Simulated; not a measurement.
# HfGa2, r2SCAN: a self-consistent calculation at fixed positions

Program: an electronic-structure code (development build), plane waves with its own PAW datasets. The cell is a known structure type with other elements put in, at an estimated volume. It was generated, and needn't be a real material.

## Input

Lengths are in Å, energies in eV and positions fractional. Keys for the starting density, mixing and convergence are left out.

```yaml
crystal:
  lattice:
    - [4.045064, 0.0, 0.0]
    - [-2.022532, 3.503133, 0.0]
    - [0.0, 0.0, 3.962688]
  atoms:
    - { symbol: Hf, position: [0.0, 0.0, 0.0] }
    - { symbol: Ga, position: [0.3333, 0.6667, 0.5] }
    - { symbol: Ga, position: [0.6666, 0.3333, 0.5] }
kpoints:
  mp_grid: { grid: [5, 5, 5], shift: [0.0, 0.0, 0.5] }
magnetization:
  spin_polarized: false
scf:
  occupations: { method: gaussian, width: 0.1028 }
  lower_state_search: "off"
hamiltonian:
  pseudopotentials: { kind: paw }
  xc: r2scan
basis:
  ecutwfc: 500
```

## Result

- Free energy: -23314.4672 eV per cell, -7771.4891 eV per atom (its zero depends on the PAW datasets)
- Energy extrapolated to zero smearing: -23314.4640 eV per cell
- Valence electrons: 52
- k-points at the start of the run: 27
- Spin: not polarised

Electrons near each atom are the smooth valence density's integral over a sphere (radii in Å: Hf 1.40, Ga 1.40). The spheres may overlap, only waves up to 11 Å⁻¹ are summed, and the values aren't ionic charges.

| Atom | Electrons |
|---|---|
| Hf 1 | 23.69 |
| Ga 2 | 12.41 |
| Ga 3 | 12.41 |

Long-wave Fourier components of the smooth valence density, as its integral over the cell times exp(-iG·r), in electrons:

| h k l | d, Å | Re | Im |
|---|---|---|---|
| 0 0 1 | 3.963 | -0.57 | 0.00 |
| 0 1 0 | 3.503 | 9.09 | 0.00 |
| 1 0 0 | 3.503 | 9.08 | 0.00 |
| 1 -1 0 | 3.503 | 9.08 | 0.00 |
| 0 1 1 | 2.625 | 24.1 | 0.00 |
| 0 1 -1 | 2.625 | 24.1 | 0.00 |
| 1 0 1 | 2.625 | 24.1 | 0.00 |
| 1 0 -1 | 2.625 | 24.1 | 0.00 |
| 1 -1 1 | 2.625 | 24.1 | 0.00 |
| 1 -1 -1 | 2.625 | 24.1 | 0.00 |
| 1 1 0 | 2.022 | 26.2 | 0.00 |
| 1 -2 0 | 2.022 | 26.2 | 0.00 |
| 2 -1 0 | 2.022 | 26.2 | 0.01 |
| 0 0 2 | 1.981 | 25.7 | 0.00 |

This state isn't known to be the ground state.
